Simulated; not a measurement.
# ONSH3, r2SCAN: a self-consistent calculation at fixed positions

Program: an electronic-structure code (development build), plane waves with its own PAW datasets. The system is an isolated atom, molecule or cluster in a periodic box.

## Input

Lengths are in Å, energies in eV and positions fractional. Keys for the starting density, mixing and convergence are left out.

```yaml
crystal:
  lattice:
    - [10.118101, 0.0, 0.0]
    - [0.0, 11.333842, 0.0]
    - [0.0, 0.0, 10.696847]
  atoms:
    - { symbol: O, position: [0.593703176, 0.504855654, 0.469889778] }
    - { symbol: "N", position: [0.546135773, 0.42729895, 0.559123215] }
    - { symbol: S, position: [0.456729138, 0.565916393, 0.384314405] }
    - { symbol: H, position: [0.49445632, 0.362714813, 0.513383456] }
    - { symbol: H, position: [0.477243492, 0.469061878, 0.615685595] }
    - { symbol: H, position: [0.406296824, 0.637285187, 0.475672932] }
kpoints:
  mp_grid: { grid: [1, 1, 1], shift: [0.0, 0.0, 0.0] }
magnetization:
  spin_polarized: false
scf:
  occupations: { method: fixed }
  lower_state_search: "off"
hamiltonian:
  pseudopotentials: { kind: paw }
  xc: r2scan
basis:
  ecutwfc: 500
```

## Result

- Free energy: -1904.0272 eV per cell, -317.3379 eV per atom (its zero depends on the PAW datasets)
- Valence electrons: 20
- k-points at the start of the run: 1
- Spin: not polarised

Electrons near each atom are the smooth valence density's integral over a sphere (radii in Å: O 0.95, N 1.02, S 1.32, H 0.66). The spheres may overlap, only waves up to 11 Å⁻¹ are summed, and the values aren't ionic charges.

| Atom | Electrons |
|---|---|
| O 1 | 5.79 |
| N 2 | 5.52 |
| S 3 | 5.56 |
| H 4 | 0.96 |
| H 5 | 0.94 |
| H 6 | 0.75 |

Long-wave Fourier components of the smooth valence density, as its integral over the cell times exp(-iG·r), in electrons:

| h k l | d, Å | Re | Im |
|---|---|---|---|
| 0 1 0 | 11.334 | -17.6 | 0.12 |
| 0 0 1 | 10.697 | -17.0 | -2.57 |
| 1 0 0 | 10.118 | -17.4 | 2.66 |
| 0 1 1 | 7.779 | 17.6 | 2.58 |
| 0 1 -1 | 7.779 | 12.5 | -1.93 |
| 1 1 0 | 7.548 | 16.7 | -2.69 |
| 1 -1 0 | 7.548 | 13.9 | -2.79 |
| 1 0 1 | 7.351 | 13.9 | -0.74 |
| 1 0 -1 | 7.351 | 15.7 | -4.94 |
| 1 1 1 | 6.167 | -15.8 | 0.48 |
| 1 1 -1 | 6.167 | -12.5 | 4.39 |
| 1 -1 1 | 6.167 | -8.86 | 1.63 |
| 1 -1 -1 | 6.167 | -14.8 | 5.03 |
| 0 2 0 | 5.667 | 11.9 | 0.11 |

This state isn't known to be the ground state.
